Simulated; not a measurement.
# AsF3, PBE0: a self-consistent calculation at fixed positions

Program: an electronic-structure code (development build), plane waves with its own PAW datasets. The system is an isolated atom, molecule or cluster in a periodic box.

## Input

Lengths are in Å, energies in eV and positions fractional. Keys for the starting density, mixing and convergence are left out.

```yaml
crystal:
  lattice:
    - [12.231566, 0.0, 0.0]
    - [0.0, 11.257339, 0.0]
    - [0.0, 0.0, 12.520581]
  atoms:
    - { symbol: As, position: [0.482189192, 0.499050675, 0.483179532] }
    - { symbol: F, position: [0.441688201, 0.483963459, 0.606160052] }
    - { symbol: F, position: [0.403145821, 0.43803466, 0.393839948] }
    - { symbol: F, position: [0.596854179, 0.56196534, 0.45093183] }
kpoints:
  mp_grid: { grid: [1, 1, 1], shift: [0, 0, 0] }
magnetization:
  spin_polarized: false
scf:
  occupations: { method: gaussian, width: 0.191 }
hamiltonian:
  pseudopotentials: { kind: paw }
  xc: pbe0
basis:
  ecutwfc: 420
```

## Result

- Free energy: -7277.6460 eV per cell, -1819.4115 eV per atom (its zero depends on the PAW datasets)
- Valence electrons: 36
- k-points at the start of the run: 1
- Spin: not polarised

Electrons near each atom are the smooth valence density's integral over a sphere (radii in Å: As 1.40, F 0.96). The spheres may overlap, only waves up to 11 Å⁻¹ are summed, and the values aren't ionic charges.

| Atom | Electrons |
|---|---|
| As 1 | 16.89 |
| F 2 | 6.86 |
| F 3 | 6.85 |
| F 4 | 6.86 |

Long-wave Fourier components of the smooth valence density, as its integral over the cell times exp(-iG·r), in electrons:

| h k l | d, Å | Re | Im |
|---|---|---|---|
| 0 0 1 | 12.521 | -31.8 | -3.63 |
| 1 0 0 | 12.232 | -32.1 | -4.11 |
| 0 1 0 | 11.257 | -34.0 | -0.77 |
| 1 0 1 | 8.749 | 28.6 | 5.47 |
| 1 0 -1 | 8.749 | 28.3 | 0.14 |
| 0 1 1 | 8.371 | 29.6 | 3.23 |
| 0 1 -1 | 8.371 | 30.4 | -2.92 |
| 1 1 0 | 8.283 | 27.1 | 4.70 |
| 1 -1 0 | 8.283 | 33.7 | 3.28 |
| 1 1 1 | 6.908 | -24.1 | -3.97 |
| 1 1 -1 | 6.908 | -24.2 | -1.96 |
| 1 -1 1 | 6.908 | -30.3 | -6.03 |
| 1 -1 -1 | 6.908 | -29.3 | 0.88 |
| 0 0 2 | 6.260 | 21.3 | 6.63 |

This state isn't known to be the ground state.
